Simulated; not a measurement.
# Pt3Se4Cs2, PBEsol: a self-consistent calculation at fixed positions

Program: an electronic-structure code (development build), plane waves with its own PAW datasets. The cell is a known structure type with other elements put in, at an estimated volume. It was generated, and needn't be a real material.

## Input

Lengths are in Å, energies in eV and positions fractional. Keys for the starting density, mixing and convergence are left out.

```yaml
crystal:
  lattice:
    - [-5.589652, 0.0, 3.288939]
    - [5.589652, 0.0, 3.288939]
    - [0.0, 6.999933, 3.288939]
  atoms:
    - { symbol: Pt, position: [0.0, 0.0, 0.0] }
    - { symbol: Se, position: [0.719, 0.049, 0.232] }
    - { symbol: Se, position: [0.281, 0.951, 0.768] }
    - { symbol: Se, position: [0.951, 0.281, 0.768] }
    - { symbol: Se, position: [0.049, 0.719, 0.232] }
    - { symbol: Pt, position: [0.0, 0.5, 0.0] }
    - { symbol: Pt, position: [0.5, 0.0, 0.0] }
    - { symbol: Cs, position: [0.658, 0.658, 0.684] }
    - { symbol: Cs, position: [0.342, 0.342, 0.316] }
kpoints:
  mp_grid: { grid: [4, 4, 3], shift: [0.5, 0.5, 0.0] }
magnetization:
  spin_polarized: false
scf:
  occupations: { method: fermi_dirac, width: 0.0341 }
  lower_state_search: "off"
hamiltonian:
  pseudopotentials: { kind: paw }
  xc: pbesol
basis:
  ecutwfc: 420
```

## Result

- Free energy: -70025.9596 eV per cell, -7780.6622 eV per atom (its zero depends on the PAW datasets)
- Energy extrapolated to zero smearing: -70025.9596 eV per cell
- Valence electrons: 136
- k-points at the start of the run: 16
- Spin: not polarised

Electrons near each atom are the smooth valence density's integral over a sphere (radii in Å: Pt 1.40, Se 1.40, Cs 1.40). The spheres may overlap, only waves up to 11 Å⁻¹ are summed, and the values aren't ionic charges.

| Atom | Electrons |
|---|---|
| Pt 1 | 17.13 |
| Se 2 | 15.18 |
| Se 3 | 15.18 |
| Se 4 | 15.18 |
| Se 5 | 15.18 |
| Pt 6 | 17.04 |
| Pt 7 | 17.04 |
| Cs 8 | 6.70 |
| Cs 9 | 6.70 |

Long-wave Fourier components of the smooth valence density, as its integral over the cell times exp(-iG·r), in electrons:

| h k l | d, Å | Re | Im |
|---|---|---|---|
| 0 0 1 | 7.000 | 49.9 | 0.00 |
| 1 -1 0 | 5.590 | -30.1 | 0.00 |
| 0 1 0 | 5.255 | 29.6 | 0.00 |
| 0 1 1 | 5.255 | 29.6 | 0.00 |
| 1 0 0 | 5.255 | 29.6 | 0.00 |
| 1 0 1 | 5.255 | 29.6 | 0.00 |
| 1 -1 1 | 4.368 | -20.9 | 0.00 |
| 1 -1 -1 | 4.368 | -20.9 | 0.00 |
| 0 1 2 | 3.603 | 6.31 | 0.00 |
| 0 1 -1 | 3.603 | 6.31 | 0.00 |
| 1 0 2 | 3.603 | 6.31 | 0.00 |
| 1 0 -1 | 3.603 | 6.31 | 0.00 |
| 0 0 2 | 3.500 | -14.6 | 0.00 |
| 1 1 1 | 3.289 | 41.1 | 0.00 |

This state isn't known to be the ground state.
